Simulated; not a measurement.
# In2Fe2O6, r2SCAN: a self-consistent calculation at fixed positions

Program: an electronic-structure code (development build), plane waves with its own PAW datasets. The cell is strained, with displaced atoms. It was generated, and needn't be a real material.

## Input

Lengths are in Å, energies in eV and positions fractional. Keys for the starting density, mixing and convergence are left out.

```yaml
crystal:
  lattice:
    - [3.349967, -0.024418, 0.02129]
    - [-1.69613, 2.904368, 0.019083]
    - [0.07791, 0.12562, 12.115217]
  atoms:
    - { symbol: In, position: [0.988237, 0.998966, 0.000868] }
    - { symbol: In, position: [0.986966, 0.975868, 0.498599] }
    - { symbol: Fe, position: [0.635348, 0.299202, 0.251138] }
    - { symbol: Fe, position: [0.343639, 0.695044, 0.748317] }
    - { symbol: O, position: [0.665839, 0.35562, 0.094074] }
    - { symbol: O, position: [0.283458, 0.657513, 0.590581] }
    - { symbol: O, position: [0.651303, 0.340566, 0.423516] }
    - { symbol: O, position: [0.324741, 0.667073, 0.916773] }
    - { symbol: O, position: [0.983609, 0.949351, 0.246215] }
    - { symbol: O, position: [0.993199, 0.011076, 0.750426] }
kpoints:
  mp_grid: { grid: [6, 6, 2], shift: [0.0, 0.0, 0.0] }
magnetization:
  spin_polarized: false
scf:
  occupations: { method: fermi_dirac }
  lower_state_search: "off"
hamiltonian:
  pseudopotentials: { kind: paw }
  xc: r2scan
basis:
  ecutwfc: 500
```

## Result

- Free energy: -23604.0563 eV per cell, -2360.4056 eV per atom (its zero depends on the PAW datasets)
- Energy extrapolated to zero smearing: -23603.8829 eV per cell
- Valence electrons: 94
- k-points at the start of the run: 40
- Spin: not polarised

Electrons near each atom are the smooth valence density's integral over a sphere (radii in Å: In 1.40, Fe 1.40, O 0.95). The spheres may overlap, only waves up to 11 Å⁻¹ are summed, and the values aren't ionic charges.

| Atom | Electrons |
|---|---|
| In 1 | 11.54 |
| In 2 | 11.65 |
| Fe 3 | 16.22 |
| Fe 4 | 16.20 |
| O 5 | 5.72 |
| O 6 | 5.73 |
| O 7 | 5.75 |
| O 8 | 5.72 |
| O 9 | 5.67 |
| O 10 | 5.66 |

Long-wave Fourier components of the smooth valence density, as its integral over the cell times exp(-iG·r), in electrons:

| h k l | d, Å | Re | Im |
|---|---|---|---|
| 0 0 1 | 12.113 | -0.31 | -0.06 |
| 0 0 2 | 6.056 | -7.45 | -1.12 |
| 0 0 3 | 4.037 | -0.72 | -0.28 |
| 0 0 4 | 3.028 | 36.6 | 2.15 |
| 1 -1 0 | 2.917 | 2.13 | -2.43 |
| 0 1 0 | 2.892 | 6.20 | 2.38 |
| 1 0 0 | 2.880 | 2.06 | 0.04 |
| 1 -1 1 | 2.837 | -26.4 | -0.38 |
| 1 -1 -1 | 2.836 | 28.1 | 3.82 |
| 0 1 1 | 2.826 | -26.3 | -0.46 |
| 1 0 1 | 2.816 | 25.2 | 2.14 |
| 0 1 -1 | 2.799 | 26.6 | -0.35 |
| 1 0 -1 | 2.788 | -25.6 | -1.80 |
| 0 1 2 | 2.631 | 8.17 | 0.90 |

This state isn't known to be the ground state.
